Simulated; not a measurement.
# ITmO4Bi2, a composed functional: a self-consistent calculation at fixed positions

Program: an electronic-structure code (development build), plane waves with its own PAW datasets. The cell is strained, with displaced atoms. It was generated, and needn't be a real material.

## Input

Lengths are in Å, energies in eV and positions fractional. Keys for the starting density, mixing and convergence are left out.

```yaml
crystal:
  lattice:
    - [3.851247, -0.012828, 0.009046]
    - [-0.012828, 3.863548, -0.025348]
    - [0.022257, -0.062364, 9.53352]
  atoms:
    - { symbol: I, position: [0.000547, 0.992753, 0.492311] }
    - { symbol: Tm, position: [0.04103, 0.997842, 0.997385] }
    - { symbol: O, position: [0.489211, 0.016898, 0.863262] }
    - { symbol: O, position: [0.021803, 0.494806, 0.863177] }
    - { symbol: O, position: [0.509161, 0.998599, 0.142161] }
    - { symbol: O, position: [0.00086, 0.498373, 0.121838] }
    - { symbol: Bi, position: [0.509747, 0.493257, 0.749198] }
    - { symbol: Bi, position: [0.514906, 0.51885, 0.264398] }
kpoints:
  mp_grid: { grid: [5, 5, 2], shift: [0.0, 0.0, 0.5] }
magnetization:
  spin_polarized: false
scf:
  occupations: { method: fermi_dirac }
  lower_state_search: standard
hamiltonian:
  pseudopotentials: { kind: paw }
  xc: { exchange: r2scan, correlation: pbesol }
basis:
  ecutwfc: 500
```

## Result

- Free energy: -47607.4155 eV per cell, -5950.9269 eV per atom (its zero depends on the PAW datasets)
- Energy extrapolated to zero smearing: -47607.2744 eV per cell
- Valence electrons: 94
- k-points at the start of the run: 25
- Spin: not polarised

Electrons near each atom are the smooth valence density's integral over a sphere (radii in Å: I 1.40, Tm 1.40, O 0.95, Bi 1.40). The spheres may overlap, only waves up to 11 Å⁻¹ are summed, and the values aren't ionic charges.

| Atom | Electrons |
|---|---|
| I 1 | 15.16 |
| Tm 2 | 20.99 |
| O 3 | 5.79 |
| O 4 | 5.77 |
| O 5 | 5.73 |
| O 6 | 5.71 |
| Bi 7 | 12.76 |
| Bi 8 | 12.63 |

Long-wave Fourier components of the smooth valence density, as its integral over the cell times exp(-iG·r), in electrons:

| h k l | d, Å | Re | Im |
|---|---|---|---|
| 0 0 1 | 9.533 | 20.1 | -0.13 |
| 0 0 2 | 4.766 | 8.15 | 3.77 |
| 0 1 0 | 3.863 | 10.6 | 0.81 |
| 1 0 0 | 3.851 | 10.0 | -3.84 |
| 0 1 -1 | 3.597 | 4.12 | -0.02 |
| 1 0 1 | 3.576 | 7.80 | -4.88 |
| 1 0 -1 | 3.565 | 5.15 | -4.98 |
| 0 1 1 | 3.564 | 8.09 | -1.70 |
| 0 0 3 | 3.178 | -7.25 | -1.69 |
| 0 1 -2 | 3.021 | 39.9 | -0.11 |
| 1 0 2 | 3.002 | 43.2 | -5.11 |
| 1 0 -2 | 2.989 | 40.6 | -5.16 |
| 0 1 2 | 2.982 | 40.3 | 0.47 |
| 1 -1 0 | 2.736 | 20.7 | -4.67 |

This state isn't known to be the ground state.
